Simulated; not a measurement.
# In2LiRu, PBE: a self-consistent calculation at fixed positions

Program: an electronic-structure code (development build), plane waves with its own PAW datasets. The cell is strained, with displaced atoms. It was generated, and needn't be a real material.

## Input

Lengths are in Å, energies in eV and positions fractional. Keys for the starting density, mixing and convergence are left out.

```yaml
crystal:
  lattice:
    - [0.055203, 3.365525, 3.227927]
    - [3.268854, 0.170412, 3.112718]
    - [3.448077, 3.42954, -0.008812]
  atoms:
    - { symbol: In, position: [0.224779, 0.175008, 0.296865] }
    - { symbol: In, position: [0.701959, 0.7535, 0.777429] }
    - { symbol: Li, position: [0.921846, 0.965324, 0.069097] }
    - { symbol: Ru, position: [0.592547, 0.432199, 0.460976] }
kpoints:
  mp_grid: { grid: [5, 5, 5], shift: [0.0, 0.5, 0.0] }
magnetization:
  spin_polarized: false
scf:
  occupations: { method: fermi_dirac }
  lower_state_search: "off"
hamiltonian:
  pseudopotentials: { kind: paw }
  xc: pbe
basis:
  ecutwfc: 420
```

## Result

- Free energy: -17278.5293 eV per cell, -4319.6323 eV per atom (its zero depends on the PAW datasets)
- Energy extrapolated to zero smearing: -17278.4944 eV per cell
- Valence electrons: 45
- k-points at the start of the run: 63
- Spin: not polarised

Electrons near each atom are the smooth valence density's integral over a sphere (radii in Å: In 1.40, Li 1.40, Ru 1.40). The spheres may overlap, only waves up to 11 Å⁻¹ are summed, and the values aren't ionic charges.

| Atom | Electrons |
|---|---|
| In 1 | 11.71 |
| In 2 | 11.67 |
| Li 3 | 2.94 |
| Ru 4 | 15.33 |

Long-wave Fourier components of the smooth valence density, as its integral over the cell times exp(-iG·r), in electrons:

| h k l | d, Å | Re | Im |
|---|---|---|---|
| 0 0 1 | 3.866 | -10.6 | -3.58 |
| 1 1 1 | 3.853 | -11.7 | -0.91 |
| 1 0 0 | 3.777 | -9.06 | 7.21 |
| 0 1 0 | 3.599 | -4.08 | -3.30 |
| 0 1 1 | 3.323 | -5.96 | 6.35 |
| 1 0 1 | 3.305 | -4.29 | -3.35 |
| 1 1 0 | 3.172 | -2.49 | -7.21 |
| 1 1 2 | 2.432 | 21.0 | 2.11 |
| 1 0 -1 | 2.341 | 16.3 | 1.15 |
| 2 1 1 | 2.329 | 17.9 | 2.75 |
| 1 -1 0 | 2.264 | 15.8 | -5.36 |
| 1 2 1 | 2.250 | 16.7 | 8.61 |
| 0 1 -1 | 2.249 | 17.5 | 6.87 |
| 0 1 2 | 2.051 | -3.64 | -5.42 |

This state isn't known to be the ground state.
